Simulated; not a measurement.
# F6YCs2Na, a composed functional: a self-consistent calculation at fixed positions

Program: an electronic-structure code (development build), plane waves with its own PAW datasets. The cell is a slab in vacuum. It was generated, and needn't be a real material.

## Input

Lengths are in Å, energies in eV and positions fractional. Keys for the starting density, mixing and convergence are left out.

```yaml
crystal:
  lattice:
    - [6.195027, 0.0, 0.0]
    - [0.135125, -6.499871, 0.0]
    - [0.0, 0.0, 14.545674]
  atoms:
    - { symbol: F, position: [0.874065, 0.875928, 0.236792] }
    - { symbol: F, position: [0.136106, 0.131113, 0.075281] }
    - { symbol: F, position: [0.366987, 0.379945, 0.236886] }
    - { symbol: F, position: [0.614072, 0.626607, 0.081806] }
    - { symbol: F, position: [0.368646, 0.889984, 0.24113] }
    - { symbol: F, position: [0.885178, 0.376745, 0.239726] }
    - { symbol: "Y", position: [0.619206, 0.625966, 0.233839] }
    - { symbol: Cs, position: [0.123798, 0.624878, 0.076799] }
    - { symbol: Cs, position: [0.615801, 0.121084, 0.081825] }
    - { symbol: Na, position: [0.124816, 0.112676, 0.239976] }
kpoints:
  mp_grid: { grid: [3, 3, 1], shift: [0.5, 0.5, 0.0] }
magnetization:
  spin_polarized: false
scf:
  occupations: { method: fermi_dirac }
  lower_state_search: "off"
hamiltonian:
  pseudopotentials: { kind: paw }
  xc: { exchange: r2scan, correlation: pbe }
basis:
  ecutwfc: 500
```

## Result

- Free energy: -21592.7420 eV per cell, -2159.2742 eV per atom (its zero depends on the PAW datasets)
- Energy extrapolated to zero smearing: -21592.7420 eV per cell
- Valence electrons: 80
- k-points at the start of the run: 5
- Spin: not polarised

Electrons near each atom are the smooth valence density's integral over a sphere (radii in Å: F 0.96, Y 1.40, Cs 1.40, Na 1.40). The spheres may overlap, only waves up to 11 Å⁻¹ are summed, and the values aren't ionic charges.

| Atom | Electrons |
|---|---|
| F 1 | 6.74 |
| F 2 | 6.71 |
| F 3 | 6.73 |
| F 4 | 6.74 |
| F 5 | 6.75 |
| F 6 | 6.73 |
| Y 7 | 8.71 |
| Cs 8 | 6.69 |
| Cs 9 | 6.70 |
| Na 10 | 8.47 |

Long-wave Fourier components of the smooth valence density, as its integral over the cell times exp(-iG·r), in electrons:

| h k l | d, Å | Re | Im |
|---|---|---|---|
| 0 0 1 | 14.546 | 30.9 | -62.0 |
| 0 0 2 | 7.273 | -29.1 | -30.6 |
| 0 1 0 | 6.500 | 0.53 | 0.34 |
| 1 0 0 | 6.194 | -0.49 | -1.72 |
| 0 1 1 | 5.934 | 0.19 | -0.43 |
| 0 1 -1 | 5.934 | -0.54 | 0.63 |
| 1 0 1 | 5.699 | -1.69 | -0.53 |
| 1 0 -1 | 5.699 | 0.25 | -1.07 |
| 0 0 3 | 4.849 | -7.26 | 16.2 |
| 0 1 2 | 4.846 | -0.30 | 0.25 |
| 0 1 -2 | 4.846 | -1.12 | -0.73 |
| 1 0 2 | 4.715 | -0.60 | 1.32 |
| 1 0 -2 | 4.715 | -0.55 | -1.26 |
| 1 1 0 | 4.531 | -0.97 | -17.1 |

This state isn't known to be the ground state.
